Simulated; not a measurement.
# B2W, PBE: a self-consistent calculation at fixed positions

Program: an electronic-structure code (development build), plane waves with its own PAW datasets. The cell is a known structure type with other elements put in, then strained and with its atoms displaced. It was generated, and needn't be a real material.

## Input

Lengths are in Å, energies in eV and positions fractional. Keys for the starting density, mixing and convergence are left out.

```yaml
crystal:
  lattice:
    - [3.083071, 0.003993, -0.034486]
    - [-1.538078, 2.576338, 0.011045]
    - [-0.03626, -0.007525, 3.221743]
  atoms:
    - { symbol: B, position: [0.375088, 0.691228, 0.438453] }
    - { symbol: B, position: [0.683621, 0.402923, 0.485991] }
    - { symbol: W, position: [0.981769, 0.974359, 0.015072] }
kpoints:
  mp_grid: { grid: [7, 7, 6], shift: [0.5, 0.0, 0.0] }
magnetization:
  spin_polarized: false
scf:
  occupations: { method: fermi_dirac }
  lower_state_search: "off"
hamiltonian:
  pseudopotentials: { kind: paw }
  xc: pbe
basis:
  ecutwfc: 420
```

## Result

- Free energy: -10696.1260 eV per cell, -3565.3753 eV per atom (its zero depends on the PAW datasets)
- Energy extrapolated to zero smearing: -10696.1069 eV per cell
- Valence electrons: 20
- k-points at the start of the run: 148
- Spin: not polarised

Electrons near each atom are the smooth valence density's integral over a sphere (radii in Å: B 1.15, W 1.40). The spheres may overlap, only waves up to 11 Å⁻¹ are summed, and the values aren't ionic charges.

| Atom | Electrons |
|---|---|
| B 1 | 3.73 |
| B 2 | 3.72 |
| W 3 | 13.06 |

Long-wave Fourier components of the smooth valence density, as its integral over the cell times exp(-iG·r), in electrons:

| h k l | d, Å | Re | Im |
|---|---|---|---|
| 0 0 1 | 3.221 | 4.91 | -1.54 |
| 1 0 0 | 2.649 | 4.94 | 1.02 |
| 1 -1 0 | 2.643 | 5.62 | -0.39 |
| 0 1 0 | 2.578 | 4.64 | 1.46 |
| 1 0 -1 | 2.068 | 4.89 | 0.50 |
| 1 -1 -1 | 2.060 | 4.23 | 0.20 |
| 1 -1 1 | 2.026 | 4.37 | -0.40 |
| 1 0 1 | 2.025 | 4.52 | 0.10 |
| 0 1 -1 | 2.018 | 4.31 | 0.71 |
| 0 1 1 | 2.008 | 4.79 | 0.19 |
| 0 0 2 | 1.611 | 2.44 | -0.21 |
| 2 -1 0 | 1.541 | 2.11 | 0.11 |
| 1 1 0 | 1.503 | 1.87 | 0.37 |
| 1 -2 0 | 1.500 | 1.80 | -0.29 |

This state isn't known to be the ground state.
